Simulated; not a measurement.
# NaBr6YRb2, a composed functional: a self-consistent calculation at fixed positions

Program: an electronic-structure code (development build), plane waves with its own PAW datasets. The cell is a known structure type with other elements put in, then strained and with its atoms displaced. It was generated, and needn't be a real material.

## Input

Lengths are in Å, energies in eV and positions fractional. Keys for the starting density, mixing and convergence are left out.

```yaml
crystal:
  lattice:
    - [-0.023979, 5.733084, 5.75888]
    - [5.787343, -0.084861, 5.819762]
    - [5.635483, 5.642106, 0.066999]
  atoms:
    - { symbol: Na, position: [0.502862, 0.49619, 0.502256] }
    - { symbol: Br, position: [0.757363, 0.239393, 0.248006] }
    - { symbol: Br, position: [0.242041, 0.760942, 0.242753] }
    - { symbol: Br, position: [0.247262, 0.762484, 0.751529] }
    - { symbol: Br, position: [0.746655, 0.242923, 0.761802] }
    - { symbol: Br, position: [0.243857, 0.241795, 0.753516] }
    - { symbol: Br, position: [0.761105, 0.75653, 0.240034] }
    - { symbol: "Y", position: [0.999002, 0.004425, 0.00162] }
    - { symbol: Rb, position: [0.253949, 0.240721, 0.257704] }
    - { symbol: Rb, position: [0.751112, 0.74891, 0.751136] }
kpoints:
  mp_grid: { grid: [3, 3, 3], shift: [0.0, 0.5, 0.0] }
magnetization:
  spin_polarized: false
scf:
  occupations: { method: fermi_dirac }
  lower_state_search: "off"
hamiltonian:
  pseudopotentials: { kind: paw }
  xc: { exchange: { rpbe: 0.28, b88: 0.72 }, correlation: pbe }
basis:
  ecutwfc: 420
```

## Result

- Free energy: -28684.3981 eV per cell, -2868.4398 eV per atom (its zero depends on the PAW datasets)
- Energy extrapolated to zero smearing: -28684.3981 eV per cell
- Valence electrons: 80
- k-points at the start of the run: 14
- Spin: not polarised

Electrons near each atom are the smooth valence density's integral over a sphere (radii in Å: Na 1.40, Br 1.40, Y 1.40, Rb 1.40). The spheres may overlap, only waves up to 11 Å⁻¹ are summed, and the values aren't ionic charges.

| Atom | Electrons |
|---|---|
| Na 1 | 8.21 |
| Br 2 | 6.13 |
| Br 3 | 6.13 |
| Br 4 | 6.12 |
| Br 5 | 6.12 |
| Br 6 | 6.13 |
| Br 7 | 6.12 |
| Y 8 | 8.78 |
| Rb 9 | 7.42 |
| Rb 10 | 7.42 |

Long-wave Fourier components of the smooth valence density, as its integral over the cell times exp(-iG·r), in electrons:

| h k l | d, Å | Re | Im |
|---|---|---|---|
| 0 1 0 | 6.738 | 3.32 | -0.42 |
| 1 0 0 | 6.644 | 1.87 | 0.19 |
| 1 1 1 | 6.606 | 2.36 | -0.19 |
| 0 0 1 | 6.504 | 1.80 | 0.05 |
| 1 1 0 | 5.755 | 13.9 | -0.22 |
| 1 0 1 | 5.728 | 13.9 | -0.02 |
| 0 1 1 | 5.720 | 13.9 | -0.27 |
| 1 -1 0 | 4.111 | 16.6 | -1.17 |
| 1 2 1 | 4.103 | 16.6 | 0.00 |
| 2 1 1 | 4.063 | 16.5 | -1.32 |
| 0 1 -1 | 4.056 | 16.5 | 0.89 |
| 1 0 -1 | 4.013 | 16.5 | 1.11 |
| 1 1 2 | 3.987 | 16.4 | -0.43 |
| 0 2 1 | 3.502 | -1.67 | -0.65 |

This state isn't known to be the ground state.
